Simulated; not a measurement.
# Rh15Fe16, a composed functional: a self-consistent calculation at fixed positions

Program: an electronic-structure code (development build), plane waves with its own PAW datasets. The cell is a crystal's, with a point defect. It was generated, and needn't be a real material.

## Input

Lengths are in Å, energies in eV and positions fractional. Keys for the starting density, mixing and convergence are left out.

```yaml
crystal:
  lattice:
    - [5.950563, 0.039194, -6.049639]
    - [0.019931, 5.899359, -0.019263]
    - [5.899893, 0.000668, 5.998969]
  atoms:
    - { symbol: Rh, position: [0.96188, 0.240665, 0.256814] }
    - { symbol: Rh, position: [0.018693, 0.82539, 0.250216] }
    - { symbol: Rh, position: [0.250576, 0.226908, 0.517828] }
    - { symbol: Rh, position: [0.992901, 0.268988, 0.742434] }
    - { symbol: Rh, position: [0.237745, 0.746398, 0.492038] }
    - { symbol: Rh, position: [0.031328, 0.75457, 0.740117] }
    - { symbol: Rh, position: [0.519221, 0.237716, 0.733086] }
    - { symbol: Rh, position: [0.272515, 0.216044, 0.007814] }
    - { symbol: Rh, position: [0.508692, 0.746582, 0.772392] }
    - { symbol: Rh, position: [0.304444, 0.714611, 0.995348] }
    - { symbol: Rh, position: [0.752187, 0.237208, 0.979158] }
    - { symbol: Rh, position: [0.502951, 0.239452, 0.255452] }
    - { symbol: Rh, position: [0.458914, 0.781818, 0.246428] }
    - { symbol: Rh, position: [0.735914, 0.278347, 0.50059] }
    - { symbol: Rh, position: [0.770311, 0.787125, 0.510368] }
    - { symbol: Fe, position: [0.012467, 0.006954, 0.991847] }
    - { symbol: Fe, position: [0.96255, 0.497899, 0.003338] }
    - { symbol: Fe, position: [0.241789, 0.016922, 0.217132] }
    - { symbol: Fe, position: [0.993746, 0.002492, 0.509003] }
    - { symbol: Fe, position: [0.257295, 0.492035, 0.250667] }
    - { symbol: Fe, position: [0.005627, 0.504493, 0.503445] }
    - { symbol: Fe, position: [0.497045, 0.057498, 0.504358] }
    - { symbol: Fe, position: [0.222662, 0.992792, 0.77403] }
    - { symbol: Fe, position: [0.484807, 0.519316, 0.483573] }
    - { symbol: Fe, position: [0.255839, 0.514405, 0.753759] }
    - { symbol: Fe, position: [0.749872, 0.047465, 0.755543] }
    - { symbol: Fe, position: [0.483346, 0.994641, 0.979768] }
    - { symbol: Fe, position: [0.727261, 0.52664, 0.737877] }
    - { symbol: Fe, position: [0.526054, 0.48716, 0.016649] }
    - { symbol: Fe, position: [0.76686, 0.011106, 0.235627] }
    - { symbol: Fe, position: [0.732676, 0.438509, 0.227132] }
kpoints:
  mp_grid: { grid: [2, 3, 2], shift: [0.0, 0.5, 0.0] }
magnetization:
  spin_polarized: false
scf:
  occupations: { method: fermi_dirac }
  lower_state_search: "off"
hamiltonian:
  pseudopotentials: { kind: paw }
  xc: { exchange: { b88: 0.26, slater: 0.74 }, correlation: lyp }
basis:
  ecutwfc: 420
```

## Result

- Free energy: -164789.7895 eV per cell, -5315.7997 eV per atom (its zero depends on the PAW datasets)
- Energy extrapolated to zero smearing: -164788.4019 eV per cell
- Valence electrons: 511
- k-points at the start of the run: 8
- Spin: not polarised

Electrons near each atom are the smooth valence density's integral over a sphere (radii in Å: Rh 1.40, Fe 1.40). The spheres may overlap, only waves up to 11 Å⁻¹ are summed, and the values aren't ionic charges.

| Atom | Electrons |
|---|---|
| Rh 1 | 16.66 |
| Rh 2 | 16.51 |
| Rh 3 | 16.34 |
| Rh 4 | 16.42 |
| Rh 5 | 16.38 |
| Rh 6 | 16.55 |
| Rh 7 | 16.60 |
| Rh 8 | 16.65 |
| Rh 9 | 16.46 |
| Rh 10 | 16.68 |
| Rh 11 | 16.65 |
| Rh 12 | 16.57 |
| Rh 13 | 16.46 |
| Rh 14 | 16.47 |
| Rh 15 | 16.28 |
| Fe 16 | 15.80 |
| Fe 17 | 15.50 |
| Fe 18 | 16.53 |
| Fe 19 | 16.20 |
| Fe 20 | 15.80 |
| Fe 21 | 15.87 |
| Fe 22 | 16.25 |
| Fe 23 | 16.20 |
| Fe 24 | 15.79 |
| Fe 25 | 15.93 |
| Fe 26 | 16.24 |
| Fe 27 | 16.37 |
| Fe 28 | 15.95 |
| Fe 29 | 15.99 |
| Fe 30 | 16.09 |
| Fe 31 | 16.11 |

Long-wave Fourier components of the smooth valence density, as its integral over the cell times exp(-iG·r), in electrons:

| h k l | d, Å | Re | Im |
|---|---|---|---|
| 1 0 0 | 8.484 | -6.02 | -14.9 |
| 0 0 1 | 8.413 | -9.52 | 4.73 |
| 1 0 -1 | 6.024 | -6.44 | -14.3 |
| 1 0 1 | 5.925 | -14.9 | -9.76 |
| 0 1 0 | 5.899 | 14.6 | -29.9 |
| 1 1 0 | 4.865 | 47.2 | -2.29 |
| 0 1 1 | 4.831 | -3.15 | -14.8 |
| 0 1 -1 | 4.829 | 12.6 | -3.13 |
| 1 -1 0 | 4.822 | -21.7 | -9.99 |
| 2 0 0 | 4.242 | 11.6 | 10.2 |
| 1 1 -1 | 4.228 | 12.6 | -12.4 |
| 0 0 2 | 4.207 | -11.6 | -7.66 |
| 1 -1 -1 | 4.201 | -11.5 | 5.53 |
| 1 1 1 | 4.194 | 13.3 | -37.3 |

This state isn't known to be the ground state.
